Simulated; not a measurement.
# Pd8Se8, revPBE: a self-consistent calculation at fixed positions

Program: an electronic-structure code (development build), plane waves with its own PAW datasets. The cell is a known structure type with other elements put in, then strained and with its atoms displaced. It was generated, and needn't be a real material.

## Input

Lengths are in Å, energies in eV and positions fractional. Keys for the starting density, mixing and convergence are left out.

```yaml
crystal:
  lattice:
    - [6.839893, 0.013449, -0.012881]
    - [0.013449, 6.839923, 0.045604]
    - [-0.013246, 0.046895, 7.129779]
  atoms:
    - { symbol: Pd, position: [0.013705, 0.019221, 0.236023] }
    - { symbol: Pd, position: [0.036706, 0.951683, 0.72958] }
    - { symbol: Pd, position: [0.488637, 0.999042, 0.001003] }
    - { symbol: Pd, position: [0.009214, 0.474572, 0.49732] }
    - { symbol: Pd, position: [0.269064, 0.453581, 0.071196] }
    - { symbol: Pd, position: [0.521028, 0.275043, 0.462016] }
    - { symbol: Pd, position: [0.756559, 0.558255, 0.969355] }
    - { symbol: Pd, position: [0.429147, 0.722118, 0.518737] }
    - { symbol: Se, position: [0.307717, 0.153396, 0.232021] }
    - { symbol: Se, position: [0.80339, 0.29133, 0.767534] }
    - { symbol: Se, position: [0.719765, 0.847994, 0.194656] }
    - { symbol: Se, position: [0.200235, 0.704874, 0.735685] }
    - { symbol: Se, position: [0.696531, 0.802922, 0.776254] }
    - { symbol: Se, position: [0.157275, 0.676762, 0.279375] }
    - { symbol: Se, position: [0.324392, 0.185023, 0.776732] }
    - { symbol: Se, position: [0.790023, 0.291034, 0.274503] }
kpoints:
  mp_grid: { grid: [3, 3, 3], shift: [0.0, 0.0, 0.5] }
magnetization:
  spin_polarized: false
scf:
  occupations: { method: fermi_dirac }
  lower_state_search: "off"
hamiltonian:
  pseudopotentials: { kind: paw }
  xc: revpbe
basis:
  ecutwfc: 420
```

## Result

- Free energy: -99613.0837 eV per cell, -6225.8177 eV per atom (its zero depends on the PAW datasets)
- Energy extrapolated to zero smearing: -99612.9776 eV per cell
- Valence electrons: 272
- k-points at the start of the run: 14
- Spin: not polarised

Electrons near each atom are the smooth valence density's integral over a sphere (radii in Å: Pd 1.40, Se 1.40). The spheres may overlap, only waves up to 11 Å⁻¹ are summed, and the values aren't ionic charges.

| Atom | Electrons |
|---|---|
| Pd 1 | 17.60 |
| Pd 2 | 17.64 |
| Pd 3 | 17.63 |
| Pd 4 | 17.32 |
| Pd 5 | 17.33 |
| Pd 6 | 17.34 |
| Pd 7 | 17.50 |
| Pd 8 | 17.36 |
| Se 9 | 15.58 |
| Se 10 | 14.97 |
| Se 11 | 15.20 |
| Se 12 | 15.78 |
| Se 13 | 15.26 |
| Se 14 | 15.33 |
| Se 15 | 15.06 |
| Se 16 | 15.19 |

Long-wave Fourier components of the smooth valence density, as the integral over the cell of the density times exp(-iG·r), in electrons:

| h k l | d, Å | Re | Im |
|---|---|---|---|
| 0 0 1 | 7.129 | 4.88 | -5.53 |
| 1 0 0 | 6.840 | 1.62 | -8.74 |
| 0 1 0 | 6.839 | 4.93 | 0.69 |
| 0 1 1 | 4.968 | -2.15 | 2.62 |
| 1 0 -1 | 4.945 | -3.78 | 14.9 |
| 1 0 1 | 4.926 | -13.4 | 8.72 |
| 0 1 -1 | 4.903 | 30.7 | 2.50 |
| 1 1 0 | 4.846 | -7.26 | 6.65 |
| 1 -1 0 | 4.827 | -12.2 | -10.4 |
| 1 1 1 | 4.020 | -17.3 | -0.61 |
| 1 -1 -1 | 4.019 | 14.2 | -0.50 |
| 1 1 -1 | 3.995 | -46.9 | -5.13 |
| 1 -1 1 | 3.975 | 31.5 | -3.78 |
| 0 0 2 | 3.565 | -44.1 | -1.73 |

This state isn't known to be the ground state.
